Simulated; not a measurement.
# Ba2B2O5Mg, a composed functional: a self-consistent calculation at fixed positions

Program: an electronic-structure code (development build), plane waves with its own PAW datasets. The cell is a crystal's, with a point defect. It was generated, and needn't be a real material.

## Input

Lengths are in Å, energies in eV and positions fractional. Keys for the starting density, mixing and convergence are left out.

```yaml
crystal:
  lattice:
    - [2.663576, 4.518472, 0.043325]
    - [-2.617433, 4.491832, 0.065067]
    - [-0.037789, -2.938938, 5.407985]
  atoms:
    - { symbol: Ba, position: [0.234924, 0.217875, 0.680577] }
    - { symbol: Ba, position: [0.794244, 0.776983, 0.32773] }
    - { symbol: B, position: [0.397931, 0.394956, 0.221229] }
    - { symbol: B, position: [0.611811, 0.58102, 0.769624] }
    - { symbol: O, position: [0.240338, 0.725559, 0.233441] }
    - { symbol: O, position: [0.257714, 0.248484, 0.219017] }
    - { symbol: O, position: [0.677612, 0.284281, 0.236731] }
    - { symbol: O, position: [0.703155, 0.316648, 0.778433] }
    - { symbol: O, position: [0.754728, 0.737523, 0.783425] }
    - { symbol: Mg, position: [0.984349, 0.980111, 0.993651] }
kpoints:
  mp_grid: { grid: [4, 4, 4], shift: [0.5, 0.5, 0.5] }
magnetization:
  spin_polarized: false
scf:
  occupations: { method: gaussian, width: 0.0118 }
  lower_state_search: "off"
hamiltonian:
  pseudopotentials: { kind: paw }
  xc: { exchange: r2scan, correlation: pbe }
basis:
  ecutwfc: 500
```

## Result

- Free energy: -17022.4577 eV per cell, -1702.2458 eV per atom (its zero depends on the PAW datasets)
- Energy extrapolated to zero smearing: -17022.4577 eV per cell
- Valence electrons: 66
- k-points at the start of the run: 32
- Spin: not polarised

Electrons near each atom are the smooth valence density's integral over a sphere (radii in Å: Ba 1.40, B 1.15, O 0.95, Mg 1.40). The spheres may overlap, only waves up to 11 Å⁻¹ are summed, and the values aren't ionic charges.

| Atom | Electrons |
|---|---|
| Ba 1 | 7.44 |
| Ba 2 | 7.47 |
| B 3 | 6.01 |
| B 4 | 5.38 |
| O 5 | 5.89 |
| O 6 | 6.02 |
| O 7 | 6.05 |
| O 8 | 6.06 |
| O 9 | 6.02 |
| Mg 10 | 9.58 |

Long-wave Fourier components of the smooth valence density, as its integral over the cell times exp(-iG·r), in electrons:

| h k l | d, Å | Re | Im |
|---|---|---|---|
| 0 0 1 | 5.443 | 7.48 | -5.05 |
| 1 0 0 | 4.412 | 3.51 | 5.04 |
| 0 1 0 | 4.392 | 2.58 | -3.68 |
| 1 1 -1 | 4.316 | 1.92 | 6.35 |
| 1 1 0 | 3.984 | 4.28 | 4.08 |
| 1 0 -1 | 3.984 | 14.5 | 1.06 |
| 0 1 -1 | 3.933 | 4.46 | 0.36 |
| 0 1 1 | 3.064 | 5.49 | -0.24 |
| 1 0 1 | 3.054 | -3.17 | 1.73 |
| 1 1 -2 | 2.989 | 5.91 | -0.27 |
| 0 0 2 | 2.721 | -19.2 | 0.62 |
| 1 1 1 | 2.675 | 15.1 | -2.35 |
| 1 0 -2 | 2.652 | 20.0 | -3.31 |
| 1 -1 0 | 2.640 | 11.1 | -6.48 |

This state isn't known to be the ground state.
